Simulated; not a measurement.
# Li15Cl16, r2SCAN: a self-consistent calculation at fixed positions

Program: an electronic-structure code (development build), plane waves with its own PAW datasets. The cell is a crystal's, with a point defect. It was generated, and needn't be a real material.

## Input

Lengths are in Å, energies in eV and positions fractional. Keys for the starting density, mixing and convergence are left out.

```yaml
crystal:
  lattice:
    - [-5.13973314, 5.13973314, 5.13973314]
    - [5.13973314, -5.13973314, 5.13973314]
    - [5.13973314, 5.13973314, -5.13973314]
  atoms:
    - { symbol: Li, position: [0.0, 0.25, 0.75] }
    - { symbol: Li, position: [0.0, 0.5, 0.5] }
    - { symbol: Li, position: [0.0, 0.75, 0.25] }
    - { symbol: Li, position: [0.25, 0.0, 0.75] }
    - { symbol: Li, position: [0.25, 0.25, 0.5] }
    - { symbol: Li, position: [0.25, 0.5, 0.25] }
    - { symbol: Li, position: [0.25, 0.75, 0.0] }
    - { symbol: Li, position: [0.5, 0.0, 0.5] }
    - { symbol: Li, position: [0.5, 0.25, 0.25] }
    - { symbol: Li, position: [0.5, 0.5, 0.0] }
    - { symbol: Li, position: [0.5, 0.75, 0.75] }
    - { symbol: Li, position: [0.75, 0.0, 0.25] }
    - { symbol: Li, position: [0.75, 0.25, 0.0] }
    - { symbol: Li, position: [0.75, 0.5, 0.75] }
    - { symbol: Li, position: [0.75, 0.75, 0.5] }
    - { symbol: Cl, position: [0.5, 0.5, 0.5] }
    - { symbol: Cl, position: [0.5, 0.75, 0.25] }
    - { symbol: Cl, position: [0.5, 0.0, 0.0] }
    - { symbol: Cl, position: [0.5, 0.25, 0.75] }
    - { symbol: Cl, position: [0.75, 0.5, 0.25] }
    - { symbol: Cl, position: [0.753553395, 0.753553395, 0.0], spin: 0.1667 }
    - { symbol: Cl, position: [0.753553395, 0.0, 0.753553395], spin: 0.1667 }
    - { symbol: Cl, position: [0.75, 0.25, 0.5] }
    - { symbol: Cl, position: [0.0, 0.5, 0.0] }
    - { symbol: Cl, position: [0.0, 0.753553395, 0.753553395], spin: 0.1667 }
    - { symbol: Cl, position: [0.0, 0.0, 0.5] }
    - { symbol: Cl, position: [0.0, 0.246446605, 0.246446605], spin: 0.1667 }
    - { symbol: Cl, position: [0.25, 0.5, 0.75] }
    - { symbol: Cl, position: [0.25, 0.75, 0.5] }
    - { symbol: Cl, position: [0.246446605, 0.0, 0.246446605], spin: 0.1667 }
    - { symbol: Cl, position: [0.246446605, 0.246446605, 0.0], spin: 0.1667 }
kpoints:
  mp_grid: { grid: [3, 3, 3], shift: [0.5, 0.5, 0.5] }
magnetization:
  spin_polarized: true
scf:
  occupations: { method: fermi_dirac, width: 0.0338 }
hamiltonian:
  pseudopotentials: { kind: paw }
  xc: r2scan
basis:
  ecutwfc: 500
```

## Result

- Free energy: -20474.1045 eV per cell, -660.4550 eV per atom (its zero depends on the PAW datasets)
- Energy extrapolated to zero smearing: -20474.0745 eV per cell
- Valence electrons: 157
- k-points at the start of the run: 4
- Spin: collinear
- Total spin moment of the cell: about 0.9 μB

Electrons near each atom are the smooth valence density's integral over a sphere (radii in Å: Li 1.40, Cl 1.28). The spheres may overlap, only waves up to 11 Å⁻¹ are summed, and the values aren't ionic charges. The spin moments are the program's own, from other spheres that don't overlap.

| Atom | Electrons | Spin moment, μB |
|---|---|---|
| Li 1 | 2.62 | 0.00 |
| Li 2 | 2.61 | 0.00 |
| Li 3 | 2.62 | 0.00 |
| Li 4 | 2.62 | 0.00 |
| Li 5 | 2.62 | 0.00 |
| Li 6 | 2.62 | 0.00 |
| Li 7 | 2.62 | 0.00 |
| Li 8 | 2.61 | 0.00 |
| Li 9 | 2.62 | 0.00 |
| Li 10 | 2.61 | 0.00 |
| Li 11 | 2.62 | 0.00 |
| Li 12 | 2.62 | 0.00 |
| Li 13 | 2.62 | 0.00 |
| Li 14 | 2.62 | 0.00 |
| Li 15 | 2.62 | 0.00 |
| Cl 16 | 6.28 | 0.02 |
| Cl 17 | 6.27 | 0.02 |
| Cl 18 | 6.28 | 0.02 |
| Cl 19 | 6.27 | 0.02 |
| Cl 20 | 6.27 | 0.02 |
| Cl 21 | 6.22 | 0.10 |
| Cl 22 | 6.22 | 0.10 |
| Cl 23 | 6.27 | 0.02 |
| Cl 24 | 6.28 | 0.02 |
| Cl 25 | 6.22 | 0.10 |
| Cl 26 | 6.28 | 0.02 |
| Cl 27 | 6.22 | 0.10 |
| Cl 28 | 6.27 | 0.02 |
| Cl 29 | 6.27 | 0.02 |
| Cl 30 | 6.22 | 0.10 |
| Cl 31 | 6.22 | 0.10 |

Long-wave Fourier components of the smooth valence density, as its integral over the cell times exp(-iG·r), in electrons:

| h k l | d, Å | Re | Im |
|---|---|---|---|
| 0 0 1 | 7.269 | -1.97 | 0.00 |
| 0 1 0 | 7.269 | -1.97 | 0.00 |
| 0 1 -1 | 7.269 | -1.97 | 0.00 |
| 1 0 0 | 7.269 | -1.97 | 0.00 |
| 1 0 -1 | 7.269 | -1.97 | 0.00 |
| 1 -1 0 | 7.269 | -1.97 | 0.00 |
| 1 1 -1 | 5.140 | -2.26 | 0.00 |
| 1 -1 1 | 5.140 | -2.26 | 0.00 |
| 1 -1 -1 | 5.140 | -2.26 | 0.00 |
| 0 1 1 | 4.197 | -1.67 | 0.00 |
| 0 1 -2 | 4.197 | -1.67 | 0.00 |
| 0 2 -1 | 4.197 | -1.67 | 0.00 |
| 1 0 1 | 4.197 | -1.67 | 0.00 |
| 1 0 -2 | 4.197 | -1.67 | 0.00 |

This state isn't known to be the ground state.
